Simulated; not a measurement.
# S6Tl4Sn2, a composed functional: a self-consistent calculation at fixed positions

Program: an electronic-structure code (development build), plane waves with its own PAW datasets. The cell is a slab in vacuum. It was generated, and needn't be a real material.

## Input

Lengths are in Å, energies in eV and positions fractional. Keys for the starting density, mixing and convergence are left out.

```yaml
crystal:
  lattice:
    - [3.725575, 0.0, 0.0]
    - [0.218844, -7.382776, 0.0]
    - [0.0, 0.0, 21.464456]
  atoms:
    - { symbol: S, position: [0.835308, 0.036112, 0.224545] }
    - { symbol: S, position: [0.854119, 0.028452, 0.035094] }
    - { symbol: Tl, position: [0.34288, 0.803252, 0.127754] }
    - { symbol: Tl, position: [0.339715, 0.277856, 0.129782] }
    - { symbol: Tl, position: [0.681089, 0.910229, 0.488508] }
    - { symbol: Tl, position: [0.295559, 0.293908, 0.308274] }
    - { symbol: Sn, position: [0.826389, 0.772901, 0.281743] }
    - { symbol: Sn, position: [0.170671, 0.415849, 0.51763] }
    - { symbol: S, position: [0.831084, 0.546409, 0.231737] }
    - { symbol: S, position: [0.86156, 0.522895, 0.030341] }
    - { symbol: S, position: [0.306401, 0.790515, 0.368906] }
    - { symbol: S, position: [0.729391, 0.398268, 0.440187] }
kpoints:
  mp_grid: { grid: [5, 3, 1], shift: [0.0, 0.0, 0.0] }
magnetization:
  spin_polarized: false
scf:
  occupations: { method: fermi_dirac }
  lower_state_search: "off"
hamiltonian:
  pseudopotentials: { kind: paw }
  xc: { exchange: r2scan, correlation: pbesol }
basis:
  ecutwfc: 500
```

## Result

- Free energy: -63436.6779 eV per cell, -5286.3898 eV per atom (its zero depends on the PAW datasets)
- Energy extrapolated to zero smearing: -63436.5696 eV per cell
- Valence electrons: 116
- k-points at the start of the run: 8
- Spin: not polarised

Electrons near each atom are the smooth valence density's integral over a sphere (radii in Å: S 1.32, Tl 1.40, Sn 1.40). The spheres may overlap, only waves up to 11 Å⁻¹ are summed, and the values aren't ionic charges.

| Atom | Electrons |
|---|---|
| S 1 | 5.37 |
| S 2 | 4.89 |
| Tl 3 | 11.12 |
| Tl 4 | 11.12 |
| Tl 5 | 11.11 |
| Tl 6 | 11.15 |
| Sn 7 | 12.69 |
| Sn 8 | 12.15 |
| S 9 | 5.74 |
| S 10 | 4.84 |
| S 11 | 5.25 |
| S 12 | 5.32 |

Long-wave Fourier components of the smooth valence density, as its integral over the cell times exp(-iG·r), in electrons:

| h k l | d, Å | Re | Im |
|---|---|---|---|
| 0 0 1 | 21.465 | -12.3 | -64.0 |
| 0 0 2 | 10.732 | 5.77 | -10.1 |
| 0 1 0 | 7.383 | -3.56 | 2.76 |
| 0 0 3 | 7.155 | -16.6 | -2.30 |
| 0 1 1 | 6.981 | 11.6 | -0.90 |
| 0 1 -1 | 6.981 | 0.96 | 2.37 |
| 0 1 2 | 6.083 | -6.58 | -7.42 |
| 0 1 -2 | 6.083 | -0.44 | -4.30 |
| 0 0 4 | 5.366 | 18.5 | -16.2 |
| 0 1 3 | 5.138 | -2.02 | -1.19 |
| 0 1 -3 | 5.138 | 1.52 | 6.59 |
| 0 1 4 | 4.341 | -5.01 | 7.15 |
| 0 1 -4 | 4.341 | -1.17 | -1.80 |
| 0 0 5 | 4.293 | -33.5 | 0.04 |

This state isn't known to be the ground state.
